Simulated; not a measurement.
# Se8P2Cu6, a composed functional: a self-consistent calculation at fixed positions

Program: an electronic-structure code (development build), plane waves with its own PAW datasets. The cell is a slab in vacuum. It was generated, and needn't be a real material.

## Input

Lengths are in Å, energies in eV and positions fractional. Keys for the starting density, mixing and convergence are left out.

```yaml
crystal:
  lattice:
    - [6.670209, 0.0, 0.0]
    - [0.10592, 6.648396, 0.0]
    - [0.0, 0.0, 19.100035]
  atoms:
    - { symbol: Se, position: [0.664814, 0.661917, 0.046307] }
    - { symbol: Se, position: [0.313592, 0.124639, 0.248115] }
    - { symbol: P, position: [0.649565, 0.019073, 0.055499] }
    - { symbol: P, position: [0.32958, 0.488609, 0.251906] }
    - { symbol: Se, position: [0.362131, 0.126382, 0.05696] }
    - { symbol: Se, position: [0.603906, 0.609322, 0.248702] }
    - { symbol: Cu, position: [0.196886, 0.966452, 0.356658] }
    - { symbol: Cu, position: [0.822938, 0.47676, 0.353371] }
    - { symbol: Cu, position: [0.185787, 0.974914, 0.14674] }
    - { symbol: Cu, position: [0.836704, 0.480016, 0.16106] }
    - { symbol: Se, position: [0.136207, 0.590885, 0.348606] }
    - { symbol: Se, position: [0.791737, 0.073068, 0.358306] }
    - { symbol: Se, position: [0.168195, 0.601863, 0.15373] }
    - { symbol: Se, position: [0.811344, 0.125645, 0.146318] }
    - { symbol: Cu, position: [0.377913, 0.494292, 0.05065] }
    - { symbol: Cu, position: [0.642665, 0.007095, 0.244938] }
kpoints:
  mp_grid: { grid: [3, 3, 1], shift: [0.5, 0.5, 0.0] }
magnetization:
  spin_polarized: false
scf:
  occupations: { method: fermi_dirac }
  lower_state_search: "off"
hamiltonian:
  pseudopotentials: { kind: paw }
  xc: { exchange: b88, correlation: lyp }
basis:
  ecutwfc: 420
```

## Result

- Free energy: -85164.9733 eV per cell, -5322.8108 eV per atom (its zero depends on the PAW datasets)
- Energy extrapolated to zero smearing: -85164.8576 eV per cell
- Valence electrons: 252
- k-points at the start of the run: 5
- Spin: not polarised

Electrons near each atom are the smooth valence density's integral over a sphere (radii in Å: Se 1.40, P 1.39, Cu 1.40). The spheres may overlap, only waves up to 11 Å⁻¹ are summed, and the values aren't ionic charges.

| Atom | Electrons |
|---|---|
| Se 1 | 15.05 |
| Se 2 | 15.13 |
| P 3 | 4.97 |
| P 4 | 5.02 |
| Se 5 | 15.37 |
| Se 6 | 15.38 |
| Cu 7 | 18.17 |
| Cu 8 | 18.34 |
| Cu 9 | 18.57 |
| Cu 10 | 18.54 |
| Se 11 | 15.11 |
| Se 12 | 14.84 |
| Se 13 | 15.17 |
| Se 14 | 15.27 |
| Cu 15 | 18.51 |
| Cu 16 | 18.62 |

Long-wave Fourier components of the smooth valence density, as the integral over the cell of the density times exp(-iG·r), in electrons:

| h k l | d, Å | Re | Im |
|---|---|---|---|
| 0 0 1 | 19.100 | 51.0 | -184 |
| 0 0 2 | 9.550 | -50.6 | -32.1 |
| 1 0 0 | 6.669 | -6.39 | 0.27 |
| 0 1 0 | 6.648 | 0.85 | 0.22 |
| 0 0 3 | 6.367 | 23.8 | -33.2 |
| 1 0 1 | 6.296 | -25.8 | -14.0 |
| 1 0 -1 | 6.296 | -35.0 | -4.46 |
| 0 1 1 | 6.279 | -11.9 | -8.44 |
| 0 1 -1 | 6.279 | -9.71 | 6.59 |
| 1 0 2 | 5.468 | -20.4 | 6.17 |
| 1 0 -2 | 5.468 | -4.00 | -31.2 |
| 0 1 2 | 5.456 | -20.6 | 7.79 |
| 0 1 -2 | 5.456 | -12.6 | -3.36 |
| 0 0 4 | 4.775 | -39.5 | -34.2 |

This state isn't known to be the ground state.
